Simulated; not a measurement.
# AlGa, r2SCAN0: a self-consistent calculation at fixed positions

Program: an electronic-structure code (development build), plane waves with its own PAW datasets. The cell is a known structure type with other elements put in, at an estimated volume. It was generated, and needn't be a real material.

## Input

Lengths are in Å, energies in eV and positions fractional. Keys for the starting density, mixing and convergence are left out.

```yaml
crystal:
  lattice:
    - [0.0, 2.735296, 2.735296]
    - [2.735296, 0.0, 2.735296]
    - [2.735296, 2.735296, 0.0]
  atoms:
    - { symbol: Al, position: [0.0, 0.0, 0.0] }
    - { symbol: Ga, position: [0.25, 0.25, 0.25] }
kpoints:
  mp_grid: { grid: [3, 3, 3], shift: [0, 0, 0] }
magnetization:
  spin_polarized: false
scf:
  occupations: { method: fermi_dirac }
hamiltonian:
  pseudopotentials: { kind: paw }
  xc: r2scan0
basis:
  ecutwfc: 500
```

## Result

The hybrid ran on the mesh above. Its free energy and density were then corrected to a 6×6×6 mesh, by adding the change that an r2SCAN run showed between the two meshes.

- Free energy: -4327.7160 eV per cell, -2163.8580 eV per atom (its zero depends on the PAW datasets)
- Valence electrons: 16
- k-points at the start of the run: 4
- Spin: not polarised

Electrons near each atom are the smooth valence density's integral over a sphere (radii in Å: Al 1.40, Ga 1.40). The spheres may overlap, only waves up to 11 Å⁻¹ are summed, and the values aren't ionic charges.

| Atom | Electrons |
|---|---|
| Al 1 | 2.26 |
| Ga 2 | 12.37 |

Long-wave Fourier components of the smooth valence density, as its integral over the cell times exp(-iG·r), in electrons:

| h k l | d, Å | Re | Im |
|---|---|---|---|
| 0 0 1 | 3.158 | 0.57 | -9.34 |
| 0 1 0 | 3.158 | 0.57 | -9.34 |
| 1 0 0 | 3.158 | 0.57 | -9.34 |
| 1 1 1 | 3.158 | 0.57 | 9.34 |
| 0 1 1 | 2.735 | -8.32 | 0.00 |
| 1 0 1 | 2.735 | -8.32 | 0.00 |
| 1 1 0 | 2.735 | -8.32 | 0.00 |
| 0 1 -1 | 1.934 | 6.61 | 0.00 |
| 1 0 -1 | 1.934 | 6.61 | 0.00 |
| 1 1 2 | 1.934 | 6.61 | 0.00 |
| 1 -1 0 | 1.934 | 6.61 | 0.00 |
| 1 2 1 | 1.934 | 6.61 | 0.00 |
| 2 1 1 | 1.934 | 6.61 | 0.00 |
| 0 1 2 | 1.649 | -0.17 | 5.85 |

A later search on this cell and these settings reached a state 14 meV per atom lower, so the state above isn't the ground state.
